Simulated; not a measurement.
# Mn4Bi4, r2SCAN: a self-consistent calculation at fixed positions

Program: an electronic-structure code (development build), plane waves with its own PAW datasets. The cell matches entry 9008899 of the Crystallography Open Database, at 0.992 times its volume per atom.

## Input

Lengths are in Å, energies in eV and positions fractional. Keys for the starting density, mixing and convergence are left out.

```yaml
crystal:
  lattice:
    - [4.28838623, 0.0, 0.0]
    - [-4.28838623, 7.42770436, 0.0]
    - [0.0, 0.0, 6.10347063]
  atoms:
    - { symbol: Mn, position: [0.0, 0.0, 0.0] }
    - { symbol: Mn, position: [0.0, 0.5, 0.0] }
    - { symbol: Mn, position: [0.0, 0.0, 0.5] }
    - { symbol: Mn, position: [0.0, 0.5, 0.5] }
    - { symbol: Bi, position: [0.33333, 0.333335, 0.25] }
    - { symbol: Bi, position: [0.33333, 0.833335, 0.25] }
    - { symbol: Bi, position: [0.66666, 0.166665, 0.75] }
    - { symbol: Bi, position: [0.66666, 0.666665, 0.75] }
kpoints:
  mp_grid: { grid: [5, 3, 3], shift: [0.0, 0.0, 0.5] }
magnetization:
  spin_polarized: true
scf:
  occupations: { method: cold, width: 0.0933 }
hamiltonian:
  pseudopotentials: { kind: paw }
  xc: r2scan
basis:
  ecutwfc: 500
```

## Result

- Free energy: -65260.5287 eV per cell, -8157.5661 eV per atom (its zero depends on the PAW datasets)
- Energy extrapolated to zero smearing: -65260.5270 eV per cell
- Valence electrons: 120
- k-points at the start of the run: 23 (the crystal's symmetry wasn't imposed)
- Spin: collinear
- Total spin moment of the cell: about 15.6 μB

Electrons near each atom are the smooth valence density's integral over a sphere (radii in Å: Mn 1.40, Bi 1.40). The spheres may overlap, only waves up to 11 Å⁻¹ are summed, and the values aren't ionic charges. The spin moments are the program's own, from other spheres that don't overlap.

| Atom | Electrons | Spin moment, μB |
|---|---|---|
| Mn 1 | 14.01 | 4.12 |
| Mn 2 | 14.01 | 4.12 |
| Mn 3 | 14.01 | 4.12 |
| Mn 4 | 14.01 | 4.12 |
| Bi 5 | 12.96 | -0.18 |
| Bi 6 | 12.96 | -0.18 |
| Bi 7 | 12.96 | -0.18 |
| Bi 8 | 12.96 | -0.18 |

Long-wave Fourier components of the smooth valence density, as its integral over the cell times exp(-iG·r), in electrons:

| h k l | d, Å | Re | Im |
|---|---|---|---|
| 0 2 0 | 3.714 | 26.9 | 0.00 |
| 1 0 0 | 3.714 | 26.9 | 0.00 |
| 1 -2 0 | 3.714 | 26.9 | 0.00 |
| 0 2 1 | 3.173 | 29.0 | 0.00 |
| 0 2 -1 | 3.173 | -29.0 | 0.00 |
| 1 0 1 | 3.173 | -29.0 | 0.00 |
| 1 0 -1 | 3.173 | 29.0 | 0.00 |
| 1 -2 1 | 3.173 | 29.0 | 0.00 |
| 1 -2 -1 | 3.173 | -29.0 | 0.00 |
| 0 0 2 | 3.052 | 9.31 | 0.00 |
| 0 2 2 | 2.358 | 46.3 | 0.00 |
| 0 2 -2 | 2.358 | 46.3 | 0.00 |
| 1 0 2 | 2.358 | 46.3 | 0.00 |
| 1 0 -2 | 2.358 | 46.3 | 0.00 |

This state isn't known to be the ground state.
